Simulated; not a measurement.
# Pd6Cl12, PBE: a self-consistent calculation at fixed positions

Program: an electronic-structure code (development build), plane waves with its own PAW datasets. The cell is a slab in vacuum. It was generated, and needn't be a real material.

## Input

Lengths are in Å, energies in eV and positions fractional. Keys for the starting density, mixing and convergence are left out.

```yaml
crystal:
  lattice:
    - [5.095412, 0.0, 0.0]
    - [-0.304806, -10.945255, 0.0]
    - [0.0, 0.0, 22.08421924]
  atoms:
    - { symbol: Pd, position: [0.7985, 0.01578, 0.39822746] }
    - { symbol: Pd, position: [0.290134, 0.020581, 0.50420178] }
    - { symbol: Pd, position: [0.851757, 0.037539, 0.61337567] }
    - { symbol: Pd, position: [0.287555, 0.503471, 0.39145488] }
    - { symbol: Pd, position: [0.887246, 0.517861, 0.5057263] }
    - { symbol: Pd, position: [0.415142, 0.536543, 0.61047052] }
    - { symbol: Cl, position: [0.076969, 0.135931, 0.35430257] }
    - { symbol: Cl, position: [0.678937, 0.133602, 0.46594247] }
    - { symbol: Cl, position: [0.20526, 0.159541, 0.57522032] }
    - { symbol: Cl, position: [0.918918, 0.631671, 0.42737543] }
    - { symbol: Cl, position: [0.518474, 0.670485, 0.54490464] }
    - { symbol: Cl, position: [0.056026, 0.678358, 0.64486156] }
    - { symbol: Cl, position: [0.612903, 0.352945, 0.35617225] }
    - { symbol: Cl, position: [0.189506, 0.383339, 0.45576073] }
    - { symbol: Cl, position: [0.735978, 0.389524, 0.57280339] }
    - { symbol: Cl, position: [0.4453, 0.880115, 0.42583678] }
    - { symbol: Cl, position: [0.003415, 0.884897, 0.54742637] }
    - { symbol: Cl, position: [0.589591, 0.893886, 0.64569743] }
kpoints:
  mp_grid: { grid: [4, 2, 1], shift: [0.0, 0.5, 0.0] }
magnetization:
  spin_polarized: false
scf:
  occupations: { method: fermi_dirac }
hamiltonian:
  pseudopotentials: { kind: paw }
  xc: pbe
basis:
  ecutwfc: 420
efield:
  axis: 3
  dipole_correction: true
```

## Result

- Free energy: -54791.2641 eV per cell, -3043.9591 eV per atom (its zero depends on the PAW datasets)
- Energy extrapolated to zero smearing: -54791.1682 eV per cell
- Valence electrons: 192
- k-points at the start of the run: 4
- Spin: not polarised

Electrons near each atom are the smooth valence density's integral over a sphere (radii in Å: Pd 1.40, Cl 1.28). The spheres may overlap, only waves up to 11 Å⁻¹ are summed, and the values aren't ionic charges.

| Atom | Electrons |
|---|---|
| Pd 1 | 17.56 |
| Pd 2 | 17.33 |
| Pd 3 | 17.27 |
| Pd 4 | 17.39 |
| Pd 5 | 17.48 |
| Pd 6 | 17.19 |
| Cl 7 | 6.26 |
| Cl 8 | 6.36 |
| Cl 9 | 6.29 |
| Cl 10 | 6.33 |
| Cl 11 | 6.26 |
| Cl 12 | 6.06 |
| Cl 13 | 6.07 |
| Cl 14 | 6.47 |
| Cl 15 | 6.31 |
| Cl 16 | 6.19 |
| Cl 17 | 6.21 |
| Cl 18 | 6.23 |

Long-wave Fourier components of the smooth valence density, as its integral over the cell times exp(-iG·r), in electrons:

| h k l | d, Å | Re | Im |
|---|---|---|---|
| 0 0 1 | 22.084 | -159 | 2.95 |
| 0 0 2 | 11.042 | 80.9 | -3.85 |
| 0 1 0 | 10.945 | 2.70 | -1.51 |
| 0 1 1 | 9.807 | -15.4 | 3.58 |
| 0 1 -1 | 9.807 | 11.6 | -1.19 |
| 0 1 2 | 7.774 | 15.4 | -2.80 |
| 0 1 -2 | 7.774 | -14.7 | 1.95 |
| 0 0 3 | 7.361 | -1.57 | 2.30 |
| 0 1 3 | 6.108 | -3.52 | -0.62 |
| 0 1 -3 | 6.108 | 4.53 | 0.04 |
| 0 0 4 | 5.521 | -41.3 | 0.09 |
| 0 2 0 | 5.473 | 80.1 | -22.8 |
| 0 2 1 | 5.312 | -62.6 | 18.0 |
| 0 2 -1 | 5.312 | -74.5 | 20.2 |

This state isn't known to be the ground state.
